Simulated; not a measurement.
# Pt2Si2Tm, PBE: a self-consistent calculation at fixed positions

Program: an electronic-structure code (development build), plane waves with its own PAW datasets. The cell is strained, with displaced atoms. It was generated, and needn't be a real material.

## Input

Lengths are in Å, energies in eV and positions fractional. Keys for the starting density, mixing and convergence are left out.

```yaml
crystal:
  lattice:
    - [-0.003983, 4.057338, 0.006498]
    - [4.066954, -0.003983, -0.037242]
    - [2.076051, 2.018901, -4.858483]
  atoms:
    - { symbol: Pt, position: [0.724907, 0.228598, 0.487544] }
    - { symbol: Pt, position: [0.272633, 0.755694, 0.478059] }
    - { symbol: Si, position: [0.343212, 0.369069, 0.276179] }
    - { symbol: Si, position: [0.661715, 0.671063, 0.701658] }
    - { symbol: Tm, position: [0.002633, 0.01553, 0.991312] }
kpoints:
  mp_grid: { grid: [5, 5, 4], shift: [0.0, 0.5, 0.5] }
magnetization:
  spin_polarized: true
scf:
  occupations: { method: fermi_dirac }
hamiltonian:
  pseudopotentials: { kind: paw }
  xc: pbe
basis:
  ecutwfc: 420
```

## Result

- Free energy: -39231.8983 eV per cell, -7846.3797 eV per atom (its zero depends on the PAW datasets)
- Energy extrapolated to zero smearing: -39231.7722 eV per cell
- Valence electrons: 67
- k-points at the start of the run: 50
- Spin: collinear
- Total spin moment of the cell: about 1.4 μB

Electrons near each atom are the smooth valence density's integral over a sphere (radii in Å: Pt 1.40, Si 1.40, Tm 1.40). The spheres may overlap, only waves up to 11 Å⁻¹ are summed, and the values aren't ionic charges. The spin moments are the program's own, from other spheres that don't overlap.

| Atom | Electrons | Spin moment, μB |
|---|---|---|
| Pt 1 | 17.74 | 0.00 |
| Pt 2 | 17.67 | 0.00 |
| Si 3 | 4.49 | 0.00 |
| Si 4 | 4.50 | 0.00 |
| Tm 5 | 20.86 | 1.37 |

Long-wave Fourier components of the smooth valence density, as its integral over the cell times exp(-iG·r), in electrons:

| h k l | d, Å | Re | Im |
|---|---|---|---|
| 0 0 1 | 4.843 | -10.9 | -2.18 |
| 0 1 1 | 3.774 | 13.9 | -0.86 |
| 1 0 0 | 3.747 | 11.8 | -0.29 |
| 1 0 1 | 3.738 | 18.2 | 0.89 |
| 0 1 0 | 3.725 | 17.7 | -1.35 |
| 1 -1 0 | 2.875 | -3.67 | 2.37 |
| 1 1 1 | 2.869 | -2.98 | -4.48 |
| 0 1 2 | 2.551 | 15.7 | 0.28 |
| 1 0 -1 | 2.530 | 18.4 | -1.43 |
| 1 0 2 | 2.522 | 13.4 | 1.07 |
| 0 1 -1 | 2.506 | 12.8 | -2.22 |
| 1 -1 -1 | 2.489 | 31.1 | -2.31 |
| 1 1 2 | 2.480 | 30.5 | 4.67 |
| 1 1 0 | 2.457 | 30.2 | -0.48 |

This state isn't known to be the ground state. An open f shell has many self-consistent states, and a run often ends in a higher one.
